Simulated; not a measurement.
# Ho2Se8K2P2, PBE: a self-consistent calculation at fixed positions

Program: an electronic-structure code (development build), plane waves with its own PAW datasets. The cell is a known structure type with other elements put in, then strained and with its atoms displaced. It was generated, and needn't be a real material.

## Input

Lengths are in Å, energies in eV and positions fractional. Keys for the starting density, mixing and convergence are left out.

```yaml
crystal:
  lattice:
    - [6.847802, -0.000505, -0.000132]
    - [-0.000513, 6.953295, 0.000389]
    - [-2.746618, 0.000684, 8.618976]
  atoms:
    - { symbol: Ho, position: [0.745393, 0.25285, 0.555327] }
    - { symbol: Ho, position: [0.282282, 0.76021, 0.46585] }
    - { symbol: Se, position: [0.095295, 0.254027, 0.845363] }
    - { symbol: Se, position: [0.889702, 0.753462, 0.156173] }
    - { symbol: Se, position: [0.119186, 0.25052, 0.446823] }
    - { symbol: Se, position: [0.86156, 0.742632, 0.553727] }
    - { symbol: Se, position: [0.487681, 0.997293, 0.250666] }
    - { symbol: Se, position: [0.504077, 0.514444, 0.745245] }
    - { symbol: Se, position: [0.495117, 0.002345, 0.73178] }
    - { symbol: Se, position: [0.505149, 0.501943, 0.260792] }
    - { symbol: K, position: [0.778408, 0.247014, 0.069352] }
    - { symbol: K, position: [0.233992, 0.738321, 0.936088] }
    - { symbol: P, position: [0.311239, 0.255173, 0.69839] }
    - { symbol: P, position: [0.691662, 0.750291, 0.307635] }
kpoints:
  mp_grid: { grid: [3, 3, 2], shift: [0.5, 0.5, 0.0] }
magnetization:
  spin_polarized: false
scf:
  occupations: { method: fermi_dirac }
  lower_state_search: "off"
hamiltonian:
  pseudopotentials: { kind: paw }
  xc: pbe
basis:
  ecutwfc: 420
```

## Result

- Free energy: -70986.4709 eV per cell, -5070.4622 eV per atom (its zero depends on the PAW datasets)
- Energy extrapolated to zero smearing: -70985.7263 eV per cell
- Valence electrons: 198
- k-points at the start of the run: 10
- Spin: not polarised

Electrons near each atom are the smooth valence density's integral over a sphere (radii in Å: Ho 1.40, Se 1.40, K 1.40, P 1.39). The spheres may overlap, only waves up to 11 Å⁻¹ are summed, and the values aren't ionic charges.

| Atom | Electrons |
|---|---|
| Ho 1 | 18.83 |
| Ho 2 | 18.85 |
| Se 3 | 15.09 |
| Se 4 | 15.11 |
| Se 5 | 15.07 |
| Se 6 | 15.13 |
| Se 7 | 15.14 |
| Se 8 | 15.14 |
| Se 9 | 15.22 |
| Se 10 | 15.21 |
| K 11 | 7.81 |
| K 12 | 7.81 |
| P 13 | 5.11 |
| P 14 | 5.34 |

Long-wave Fourier components of the smooth valence density, as its integral over the cell times exp(-iG·r), in electrons:

| h k l | d, Å | Re | Im |
|---|---|---|---|
| 0 0 1 | 8.619 | -40.5 | 2.16 |
| 0 1 0 | 6.953 | -0.41 | 1.48 |
| 1 0 0 | 6.524 | -20.0 | 1.90 |
| 1 0 -1 | 6.184 | -5.45 | -1.09 |
| 0 1 1 | 5.412 | 23.3 | -2.28 |
| 0 1 -1 | 5.412 | -24.9 | 0.80 |
| 1 -1 0 | 4.758 | -6.08 | 3.87 |
| 1 1 0 | 4.758 | 4.67 | -9.83 |
| 1 -1 -1 | 4.621 | 19.0 | 2.45 |
| 1 1 -1 | 4.620 | -15.6 | 3.63 |
| 1 0 1 | 4.576 | 11.5 | 0.03 |
| 0 0 2 | 4.309 | -9.34 | -5.69 |
| 1 0 -2 | 4.236 | 7.79 | -3.10 |
| 1 -1 1 | 3.823 | 0.23 | -3.15 |

This state isn't known to be the ground state.
